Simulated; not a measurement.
# TmNiSb, PBE: a self-consistent calculation at fixed positions

Program: an electronic-structure code (development build), plane waves with its own PAW datasets. The cell matches entry 1523481 of the Crystallography Open Database, at 1.030 times its volume per atom.

## Input

Lengths are in Å, energies in eV and positions fractional. Keys for the starting density, mixing and convergence are left out.

```yaml
crystal:
  lattice:
    - [0.0, 3.151873, 3.151873]
    - [3.151873, 0.0, 3.151873]
    - [3.151873, 3.151873, 0.0]
  atoms:
    - { symbol: Tm, position: [0.5, 0.5, 0.5] }
    - { symbol: Ni, position: [0.25, 0.25, 0.25] }
    - { symbol: Sb, position: [0.0, 0.0, 0.0] }
kpoints:
  mp_grid: { grid: [5, 5, 5], shift: [0.0, 0.0, 0.0] }
magnetization:
  spin_polarized: false
scf:
  occupations: { method: fermi_dirac, width: 0.0791 }
  lower_state_search: "off"
hamiltonian:
  pseudopotentials: { kind: paw }
  xc: pbe
basis:
  ecutwfc: 420
```

## Result

- Free energy: -25237.5959 eV per cell, -8412.5320 eV per atom (its zero depends on the PAW datasets)
- Energy extrapolated to zero smearing: -25237.4328 eV per cell
- Valence electrons: 56
- k-points at the start of the run: 10
- Spin: not polarised

Electrons near each atom are the smooth valence density's integral over a sphere (radii in Å: Tm 1.40, Ni 1.38, Sb 1.40). The spheres may overlap, only waves up to 11 Å⁻¹ are summed, and the values aren't ionic charges.

| Atom | Electrons |
|---|---|
| Tm 1 | 21.02 |
| Ni 2 | 17.76 |
| Sb 3 | 13.34 |

Long-wave Fourier components of the smooth valence density, as its integral over the cell times exp(-iG·r), in electrons:

| h k l | d, Å | Re | Im |
|---|---|---|---|
| 0 0 1 | 3.639 | -7.14 | -14.8 |
| 0 1 0 | 3.639 | -7.14 | -14.8 |
| 1 0 0 | 3.639 | -7.14 | -14.8 |
| 1 1 1 | 3.639 | -7.14 | 14.8 |
| 0 1 1 | 3.152 | 11.5 | 0.00 |
| 1 0 1 | 3.152 | 11.5 | 0.00 |
| 1 1 0 | 3.152 | 11.5 | 0.00 |
| 0 1 -1 | 2.229 | 30.8 | 0.00 |
| 1 0 -1 | 2.229 | 30.8 | 0.00 |
| 1 1 2 | 2.229 | 30.8 | 0.00 |
| 1 2 1 | 2.229 | 30.8 | 0.00 |
| 1 -1 0 | 2.229 | 30.8 | 0.00 |
| 2 1 1 | 2.229 | 30.8 | 0.00 |
| 0 1 2 | 1.901 | -5.57 | 9.96 |

This state isn't known to be the ground state.
